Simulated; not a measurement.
# SnLuAu, PBE: a self-consistent calculation at fixed positions

Program: an electronic-structure code (development build), plane waves with its own PAW datasets. The cell matches entry 1510228 of the Crystallography Open Database, at 1.046 times its volume per atom.

## Input

Lengths are in Å, energies in eV and positions fractional. Keys for the starting density, mixing and convergence are left out.

```yaml
crystal:
  lattice:
    - [0.0, 3.332283, 3.332283]
    - [3.332283, 0.0, 3.332283]
    - [3.332283, 3.332283, 0.0]
  atoms:
    - { symbol: Sn, position: [0.0, 0.0, 0.0] }
    - { symbol: Lu, position: [0.5, 0.5, 0.5] }
    - { symbol: Au, position: [0.25, 0.25, 0.25] }
kpoints:
  mp_grid: { grid: [5, 5, 5], shift: [0.0, 0.0, 0.0] }
magnetization:
  spin_polarized: false
scf:
  occupations: { method: fermi_dirac }
  lower_state_search: "off"
hamiltonian:
  pseudopotentials: { kind: paw }
  xc: pbe
basis:
  ecutwfc: 420
```

## Result

- Free energy: -33908.2925 eV per cell, -11302.7642 eV per atom (its zero depends on the PAW datasets)
- Energy extrapolated to zero smearing: -33908.2857 eV per cell
- Valence electrons: 58
- k-points at the start of the run: 10
- Spin: not polarised

Electrons near each atom are the smooth valence density's integral over a sphere (radii in Å: Sn 1.40, Lu 1.40, Au 1.40). The spheres may overlap, only waves up to 11 Å⁻¹ are summed, and the values aren't ionic charges.

| Atom | Electrons |
|---|---|
| Sn 1 | 12.30 |
| Lu 2 | 22.86 |
| Au 3 | 18.02 |

Long-wave Fourier components of the smooth valence density, as its integral over the cell times exp(-iG·r), in electrons:

| h k l | d, Å | Re | Im |
|---|---|---|---|
| 0 1 0 | 3.848 | -9.58 | -14.0 |
| 1 0 0 | 3.848 | -9.58 | -14.0 |
| 1 1 1 | 3.848 | -9.58 | 14.0 |
| 0 0 1 | 3.848 | -9.58 | -14.0 |
| 0 1 1 | 3.332 | 14.3 | 0.00 |
| 1 0 1 | 3.332 | 14.3 | 0.00 |
| 1 1 0 | 3.332 | 14.3 | 0.00 |
| 1 -1 0 | 2.356 | 29.8 | 0.00 |
| 0 1 -1 | 2.356 | 29.8 | 0.00 |
| 1 0 -1 | 2.356 | 29.8 | 0.00 |
| 1 2 1 | 2.356 | 29.8 | 0.00 |
| 2 1 1 | 2.356 | 29.8 | 0.00 |
| 1 1 2 | 2.356 | 29.8 | 0.00 |
| 0 2 1 | 2.009 | -7.41 | 6.94 |

This state isn't known to be the ground state.
